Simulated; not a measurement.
# Cr, r2SCAN: a self-consistent calculation at fixed positions

Program: an electronic-structure code (development build), plane waves with its own PAW datasets. The system is an isolated atom, molecule or cluster in a periodic box.

## Input

Lengths are in Å, energies in eV and positions fractional. Keys for the starting density, mixing and convergence are left out.

```yaml
crystal:
  lattice:
    - [11.342223, 0.0, 0.0]
    - [0.0, 9.491906, 0.0]
    - [0.0, 0.0, 9.490462]
  atoms:
    - { symbol: Cr, position: [0.8878, 0.381745, 0.164784] }
kpoints:
  mp_grid: { grid: [1, 1, 1], shift: [0.0, 0.0, 0.0] }
magnetization:
  spin_polarized: false
scf:
  occupations: { method: fermi_dirac }
  lower_state_search: "off"
hamiltonian:
  pseudopotentials: { kind: paw }
  xc: r2scan
basis:
  ecutwfc: 500
```

## Result

- Free energy: -3373.7286 eV per cell, -3373.7286 eV per atom (its zero depends on the PAW datasets)
- Energy extrapolated to zero smearing: -3373.6214 eV per cell
- Valence electrons: 14
- k-points at the start of the run: 1
- Spin: not polarised

Electrons near each atom are the smooth valence density's integral over a sphere (radii in Å: Cr 1.40). The spheres may overlap, only waves up to 11 Å⁻¹ are summed, and the values aren't ionic charges.

| Atom | Electrons |
|---|---|
| Cr 1 | 12.51 |

Long-wave Fourier components of the smooth valence density, as its integral over the cell times exp(-iG·r), in electrons:

| h k l | d, Å | Re | Im |
|---|---|---|---|
| 1 0 0 | 11.342 | 10.2 | 8.72 |
| 0 1 0 | 9.492 | -9.74 | -8.95 |
| 0 0 1 | 9.491 | 6.75 | -11.4 |
| 1 1 0 | 7.279 | -1.56 | -12.7 |
| 1 -1 0 | 7.279 | -12.7 | 0.48 |
| 1 0 1 | 7.279 | 12.1 | -4.14 |
| 1 0 -1 | 7.279 | -2.15 | 12.6 |
| 0 1 1 | 6.711 | -12.0 | 3.62 |
| 0 1 -1 | 6.711 | 2.59 | -12.3 |
| 1 1 1 | 5.776 | -11.1 | -4.87 |
| 1 1 -1 | 5.776 | 9.62 | -7.44 |
| 1 -1 1 | 5.776 | -5.80 | 10.7 |
| 1 -1 -1 | 5.776 | -6.60 | -10.2 |
| 2 0 0 | 5.671 | 1.94 | 12.0 |

A later search on this cell and these settings reached a state 5.1 meV per atom lower, so the state above isn't the ground state.
